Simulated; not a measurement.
# Co2Cl4, PBE +U with spin-orbit coupling: a self-consistent calculation at fixed positions

Program: an electronic-structure code (development build), plane waves with its own PAW datasets. The cell matches entry 9014719 of the Crystallography Open Database, at 1.031 times its volume per atom.

## Input

Lengths are in Å, energies in eV and positions fractional. Keys for the starting density, mixing and convergence are left out.

```yaml
crystal:
  lattice:
    - [1.79479413, 1.03622209, 5.84591677]
    - [-1.79479413, 1.03622209, 5.84591677]
    - [0.0, -4.14490859, 11.69183354]
  atoms:
    - { symbol: Co, position: [0.0, 0.0, 0.0], spin: 3, spin_axis: [0.28937, 0.16707, 0.94252] }
    - { symbol: Co, position: [0.0, 0.0, 0.5], spin: 3, spin_axis: [0.28937, 0.16707, 0.94252] }
    - { symbol: Cl, position: [0.58913, 0.58914, 0.294565] }
    - { symbol: Cl, position: [0.58913, 0.58914, 0.794565] }
    - { symbol: Cl, position: [0.41087, 0.41086, 0.205435] }
    - { symbol: Cl, position: [0.41087, 0.41086, 0.705435] }
kpoints:
  mp_grid: { grid: [6, 6, 3], shift: [0.0, 0.0, 0.0] }
magnetization:
  noncollinear: true
  spin_orbit: true
scf:
  occupations: { method: fermi_dirac }
hamiltonian:
  pseudopotentials: { kind: paw_fr }
  xc: pbe
  hubbard: { projectors: atomic, sites: [{ species: Co, l: d, u_eff: 3.0 }] }
basis:
  ecutwfc: 420
```

## Result

- Free energy: -14572.6000 eV per cell, -2428.7667 eV per atom (its zero depends on the PAW datasets)
- Energy extrapolated to zero smearing: -14572.6000 eV per cell
- Valence electrons: 62
- k-points at the start of the run: 56
- Spin: spinor wavefunctions
- Total spin moment of the cell: about (0.0, 0.0, 6.0) μB

Electrons near each atom are the smooth valence density's integral over a sphere (radii in Å: Co 1.39, Cl 1.28). The spheres may overlap, only waves up to 11 Å⁻¹ are summed, and the values aren't ionic charges. The spin moments are the program's own, under a smooth weight round each atom that overlaps its neighbours', so an atom can show some of a neighbour's spin and they needn't add up to the total.

| Atom | Electrons | Spin moment (x, y, z), μB |
|---|---|---|
| Co 1 | 16.04 | 0.02, 0.01, 2.52 |
| Co 2 | 16.04 | 0.02, 0.01, 2.52 |
| Cl 3 | 6.25 | 0.00, 0.00, 0.15 |
| Cl 4 | 6.25 | 0.00, 0.00, 0.15 |
| Cl 5 | 6.25 | 0.00, 0.00, 0.15 |
| Cl 6 | 6.25 | 0.00, 0.00, 0.15 |

Eigenvalues of the Hubbard occupation matrices (spin and orbital together):

- Co 1 3d: 0.05 0.22 0.23 0.99 0.99 1.00 1.00 1.00 1.00 1.00
- Co 2 3d: 0.05 0.22 0.23 0.99 0.99 1.00 1.00 1.00 1.00 1.00

Long-wave Fourier components of the smooth valence density, as its integral over the cell times exp(-iG·r), in electrons:

| h k l | d, Å | Re | Im |
|---|---|---|---|
| 1 1 2 | 5.846 | 33.2 | 0.00 |
| 0 0 2 | 3.061 | 12.8 | 0.00 |
| 1 0 0 | 3.061 | 12.8 | 0.00 |
| 0 1 0 | 3.061 | 12.8 | 0.00 |
| 1 1 0 | 2.930 | 30.3 | 0.00 |
| 1 0 2 | 2.930 | 30.3 | 0.00 |
| 0 1 2 | 2.930 | 30.3 | 0.00 |
| 2 2 4 | 2.923 | 11.5 | 0.00 |
| 1 1 4 | 2.536 | 16.0 | 0.00 |
| 2 1 2 | 2.536 | 16.0 | 0.00 |
| 1 2 2 | 2.536 | 16.0 | 0.00 |
| 2 1 4 | 2.326 | 29.7 | 0.00 |
| 1 2 4 | 2.326 | 29.7 | 0.00 |
| 2 2 2 | 2.326 | 29.7 | 0.00 |

This state isn't known to be the ground state.
